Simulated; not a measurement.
# Ga2CdS4, PBE: a self-consistent calculation at fixed positions

Program: an electronic-structure code (development build), plane waves with its own PAW datasets. The cell is strained, with displaced atoms. It was generated, and needn't be a real material.

## Input

Lengths are in Å, energies in eV and positions fractional. Keys for the starting density, mixing and convergence are left out.

```yaml
crystal:
  lattice:
    - [0.010329, 5.549505, 0.137499]
    - [5.509451, 0.010329, -0.076983]
    - [2.829432, 2.655709, -5.015012]
  atoms:
    - { symbol: Ga, position: [0.459084, 0.48392, 0.995518] }
    - { symbol: Ga, position: [0.75081, 0.267998, 0.504562] }
    - { symbol: Cd, position: [0.977388, 0.018974, 0.966118] }
    - { symbol: S, position: [0.403322, 0.412462, 0.709462] }
    - { symbol: S, position: [0.528716, 0.183989, 0.264977] }
    - { symbol: S, position: [0.884137, 0.884641, 0.686682] }
    - { symbol: S, position: [0.127136, 0.533239, 0.321702] }
kpoints:
  mp_grid: { grid: [4, 4, 4], shift: [0.5, 0.0, 0.5] }
magnetization:
  spin_polarized: false
scf:
  occupations: { method: fermi_dirac }
  lower_state_search: "off"
hamiltonian:
  pseudopotentials: { kind: paw }
  xc: pbe
basis:
  ecutwfc: 420
```

## Result

- Free energy: -19430.7711 eV per cell, -2775.8244 eV per atom (its zero depends on the PAW datasets)
- Energy extrapolated to zero smearing: -19430.7711 eV per cell
- Valence electrons: 70
- k-points at the start of the run: 32
- Spin: not polarised

Electrons near each atom are the smooth valence density's integral over a sphere (radii in Å: Ga 1.40, Cd 1.40, S 1.32). The spheres may overlap, only waves up to 11 Å⁻¹ are summed, and the values aren't ionic charges.

| Atom | Electrons |
|---|---|
| Ga 1 | 12.80 |
| Ga 2 | 12.58 |
| Cd 3 | 18.64 |
| S 4 | 5.48 |
| S 5 | 5.61 |
| S 6 | 5.40 |
| S 7 | 5.48 |

Long-wave Fourier components of the smooth valence density, as the integral over the cell of the density times exp(-iG·r), in electrons:

| h k l | d, Å | Re | Im |
|---|---|---|---|
| 0 0 1 | 5.039 | 11.3 | 4.10 |
| 1 0 0 | 4.963 | 4.52 | 8.62 |
| 0 1 1 | 4.891 | 5.12 | 11.9 |
| 0 1 0 | 4.777 | 1.60 | -16.4 |
| 1 0 1 | 4.759 | 1.20 | -6.20 |
| 1 1 1 | 3.917 | 14.5 | 9.49 |
| 1 -1 0 | 3.898 | 17.1 | 3.64 |
| 1 -1 -1 | 3.168 | 32.8 | -6.83 |
| 1 1 0 | 3.115 | 30.8 | 13.0 |
| 1 1 2 | 3.070 | 30.9 | -2.38 |
| 1 -1 1 | 3.005 | 28.2 | 16.5 |
| 1 0 -1 | 2.938 | 5.31 | -11.9 |
| 0 1 2 | 2.904 | 3.89 | -6.18 |
| 0 1 -1 | 2.833 | 6.94 | 2.56 |

This state isn't known to be the ground state.
